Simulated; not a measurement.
# Ni2C2, PBE +U: a self-consistent calculation at fixed positions

Program: an electronic-structure code (development build), plane waves with its own PAW datasets. The cell is a known structure type with other elements put in, at an estimated volume. It was generated, and needn't be a real material.

## Input

Lengths are in Å, energies in eV and positions fractional. Keys for the starting density, mixing and convergence are left out.

```yaml
crystal:
  lattice:
    - [0.0, 2.050387, 2.050387]
    - [2.050387, 0.0, 2.050387]
    - [4.100774, 4.100774, 0.0]
  atoms:
    - { symbol: Ni, position: [0.5, 0.5, 0.25], spin: 2.0 }
    - { symbol: Ni, position: [0.5, 0.5, 0.75], spin: 2.0 }
    - { symbol: C, position: [0.0, 0.0, 0.0] }
    - { symbol: C, position: [0.0, 0.0, 0.5] }
kpoints:
  mp_grid: { grid: [7, 7, 4], shift: [0.5, 0.5, 0.0] }
magnetization:
  spin_polarized: true
scf:
  occupations: { method: fermi_dirac, width: 0.0212 }
hamiltonian:
  pseudopotentials: { kind: paw }
  xc: pbe
  hubbard:
    sites: [{ species: Ni, l: d, u_eff: 2.89 }]
    projectors: all-electron-ortho-atomic
basis:
  ecutwfc: 420
```

## Result

- Free energy: -12173.9157 eV per cell, -3043.4789 eV per atom (its zero depends on the PAW datasets)
- Energy extrapolated to zero smearing: -12173.9140 eV per cell
- Valence electrons: 44
- k-points at the start of the run: 60
- Spin: collinear, with every site's spin moment under 0.01 μB

Electrons near each atom are the smooth valence density's integral over a sphere (radii in Å: Ni 1.38, C 1.06). The spheres may overlap, only waves up to 11 Å⁻¹ are summed, and the values aren't ionic charges.

| Atom | Electrons |
|---|---|
| Ni 1 | 18.35 |
| Ni 2 | 18.35 |
| C 3 | 3.78 |
| C 4 | 3.78 |

Long-wave Fourier components of the smooth valence density, as its integral over the cell times exp(-iG·r), in electrons:

| h k l | d, Å | Re | Im |
|---|---|---|---|
| 0 0 2 | 2.368 | -20.4 | 0.00 |
| 0 1 0 | 2.368 | -20.4 | 0.00 |
| 1 0 0 | 2.368 | -20.4 | 0.00 |
| 1 1 2 | 2.368 | -20.4 | 0.00 |
| 0 1 2 | 2.050 | 23.7 | 0.00 |
| 1 0 2 | 2.050 | 23.7 | 0.00 |
| 1 1 0 | 2.050 | 23.8 | 0.00 |
| 0 1 -2 | 1.450 | 15.7 | 0.00 |
| 1 0 -2 | 1.450 | 15.7 | 0.00 |
| 1 1 4 | 1.450 | 15.7 | 0.00 |
| 1 2 2 | 1.450 | 15.7 | 0.00 |
| 1 -1 0 | 1.450 | 15.7 | 0.00 |
| 2 1 2 | 1.450 | 15.7 | 0.00 |
| 0 1 4 | 1.236 | -11.5 | 0.00 |

This state isn't known to be the ground state.
